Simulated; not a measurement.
# Sm4O4Cl4, PBE: a self-consistent calculation at fixed positions

Program: an electronic-structure code (development build), plane waves with its own PAW datasets. The cell is strained, with displaced atoms. It was generated, and needn't be a real material.

## Input

Lengths are in Å, energies in eV and positions fractional. Keys for the starting density, mixing and convergence are left out.

```yaml
crystal:
  lattice:
    - [3.992691, -0.006241, -6.751561]
    - [-0.000521, 3.995395, 0.003389]
    - [4.002197, 0.005199, 6.757194]
  atoms:
    - { symbol: Sm, position: [0.428816, 0.514862, 0.596856] }
    - { symbol: Sm, position: [0.918461, 0.502704, 0.080712] }
    - { symbol: Sm, position: [0.32607, 0.991305, 0.150537] }
    - { symbol: Sm, position: [0.833866, 0.955508, 0.649175] }
    - { symbol: O, position: [0.974215, 0.022902, 0.994645] }
    - { symbol: O, position: [0.516639, 0.000293, 0.493655] }
    - { symbol: O, position: [0.241828, 0.47931, 0.237287] }
    - { symbol: O, position: [0.752452, 0.507078, 0.753902] }
    - { symbol: Cl, position: [0.202291, 0.529654, 0.806307] }
    - { symbol: Cl, position: [0.670855, 0.47794, 0.313335] }
    - { symbol: Cl, position: [0.07359, 0.998348, 0.429255] }
    - { symbol: Cl, position: [0.579704, 0.994798, 0.931162] }
kpoints:
  mp_grid: { grid: [3, 5, 3], shift: [0.0, 0.0, 0.0] }
magnetization:
  spin_polarized: false
scf:
  occupations: { method: fermi_dirac }
  lower_state_search: "off"
hamiltonian:
  pseudopotentials: { kind: paw }
  xc: pbe
basis:
  ecutwfc: 420
```

## Result

- Free energy: -39572.2169 eV per cell, -3297.6847 eV per atom (its zero depends on the PAW datasets)
- Energy extrapolated to zero smearing: -39570.7741 eV per cell
- Valence electrons: 116
- k-points at the start of the run: 23
- Spin: not polarised

Electrons near each atom are the smooth valence density's integral over a sphere (radii in Å: Sm 1.40, O 0.95, Cl 1.28). The spheres may overlap, only waves up to 11 Å⁻¹ are summed, and the values aren't ionic charges.

| Atom | Electrons |
|---|---|
| Sm 1 | 13.68 |
| Sm 2 | 13.85 |
| Sm 3 | 13.68 |
| Sm 4 | 13.76 |
| O 5 | 5.70 |
| O 6 | 5.69 |
| O 7 | 5.69 |
| O 8 | 5.72 |
| Cl 9 | 6.24 |
| Cl 10 | 6.24 |
| Cl 11 | 6.24 |
| Cl 12 | 6.25 |

Long-wave Fourier components of the smooth valence density, as its integral over the cell times exp(-iG·r), in electrons:

| h k l | d, Å | Re | Im |
|---|---|---|---|
| 0 0 1 | 6.885 | 1.02 | 1.10 |
| 1 0 0 | 6.876 | -0.49 | 1.76 |
| 1 0 -1 | 6.754 | 32.3 | -0.12 |
| 1 0 1 | 3.997 | -0.05 | -3.62 |
| 0 1 0 | 3.995 | -0.25 | 4.05 |
| 1 0 -2 | 3.926 | 3.05 | 3.41 |
| 2 0 -1 | 3.921 | 0.21 | 3.52 |
| 0 1 1 | 3.457 | -5.12 | -3.35 |
| 1 -1 0 | 3.456 | 2.02 | 0.43 |
| 0 1 -1 | 3.455 | 3.57 | -0.74 |
| 1 1 0 | 3.453 | -0.14 | 0.71 |
| 0 0 2 | 3.442 | 1.83 | -23.6 |
| 1 -1 -1 | 3.441 | -3.02 | -21.9 |
| 2 0 0 | 3.438 | -0.57 | 19.7 |

This state isn't known to be the ground state.
